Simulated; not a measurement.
# La4Co4Si4, a composed functional +U: a self-consistent calculation at fixed positions

Program: an electronic-structure code (development build), plane waves with its own PAW datasets. The cell is a known structure type with other elements put in, then strained and with its atoms displaced. It was generated, and needn't be a real material.

## Input

Lengths are in Å, energies in eV and positions fractional. Keys for the starting density, mixing and convergence are left out.

```yaml
crystal:
  lattice:
    - [6.595083, -0.09624, -0.098853]
    - [-0.058136, 4.063084, -0.078951]
    - [-0.113837, -0.150509, 7.668101]
  atoms:
    - { symbol: La, position: [0.009438, 0.21567, 0.809593] }
    - { symbol: La, position: [0.476669, 0.797435, 0.309419] }
    - { symbol: La, position: [0.519255, 0.216402, 0.67052] }
    - { symbol: La, position: [0.973842, 0.713043, 0.169456] }
    - { symbol: Co, position: [0.171672, 0.224936, 0.432529] }
    - { symbol: Co, position: [0.346007, 0.72611, 0.9441] }
    - { symbol: Co, position: [0.671125, 0.278338, 0.061528] }
    - { symbol: Co, position: [0.864284, 0.737576, 0.549791] }
    - { symbol: Si, position: [0.246169, 0.267992, 0.12448] }
    - { symbol: Si, position: [0.206617, 0.761539, 0.611646] }
    - { symbol: Si, position: [0.758287, 0.261158, 0.384337] }
    - { symbol: Si, position: [0.742844, 0.78592, 0.87343] }
kpoints:
  mp_grid: { grid: [3, 5, 3], shift: [0.0, 0.0, 0.5] }
magnetization:
  spin_polarized: false
scf:
  occupations: { method: fermi_dirac }
  lower_state_search: "off"
hamiltonian:
  pseudopotentials: { kind: paw }
  xc: { exchange: b88, correlation: lda }
  hubbard: { projectors: atomic, sites: [{ species: Co, l: d, u_eff: 3.31 }] }
basis:
  ecutwfc: 420
```

## Result

- Free energy: -48610.6531 eV per cell, -4050.8878 eV per atom (its zero depends on the PAW datasets)
- Energy extrapolated to zero smearing: -48610.4816 eV per cell
- Valence electrons: 128
- k-points at the start of the run: 23
- Spin: not polarised

Electrons near each atom are the smooth valence density's integral over a sphere (radii in Å: La 1.40, Co 1.39, Si 1.40). The spheres may overlap, only waves up to 11 Å⁻¹ are summed, and the values aren't ionic charges.

| Atom | Electrons |
|---|---|
| La 1 | 8.64 |
| La 2 | 8.59 |
| La 3 | 8.56 |
| La 4 | 8.63 |
| Co 5 | 16.89 |
| Co 6 | 16.69 |
| Co 7 | 16.79 |
| Co 8 | 16.94 |
| Si 9 | 3.70 |
| Si 10 | 3.73 |
| Si 11 | 3.69 |
| Si 12 | 3.76 |

Eigenvalues of the Hubbard occupation matrices (for one spin):

- Co 5 3d: 0.81 0.84 0.85 0.88 0.89
- Co 6 3d: 0.78 0.81 0.87 0.88 0.90
- Co 7 3d: 0.82 0.83 0.84 0.87 0.89
- Co 8 3d: 0.80 0.83 0.87 0.88 0.89

Long-wave Fourier components of the smooth valence density, as its integral over the cell times exp(-iG·r), in electrons:

| h k l | d, Å | Re | Im |
|---|---|---|---|
| 0 0 1 | 7.661 | -0.23 | -2.23 |
| 1 0 0 | 6.591 | 2.40 | -0.34 |
| 1 0 -1 | 5.074 | -18.6 | 1.28 |
| 1 0 1 | 4.922 | -19.4 | 3.29 |
| 0 1 0 | 4.059 | -0.29 | 0.00 |
| 0 0 2 | 3.830 | 27.6 | -0.29 |
| 0 1 -1 | 3.647 | -0.86 | -0.52 |
| 0 1 1 | 3.530 | -12.1 | 1.99 |
| 1 -1 0 | 3.503 | -1.03 | -4.82 |
| 1 1 0 | 3.411 | 1.02 | -1.48 |
| 1 0 -2 | 3.357 | -25.0 | 1.60 |
| 2 0 0 | 3.295 | -8.59 | 3.83 |
| 1 0 2 | 3.268 | 27.0 | -1.03 |
| 1 -1 1 | 3.208 | -34.9 | 7.00 |

This state isn't known to be the ground state.
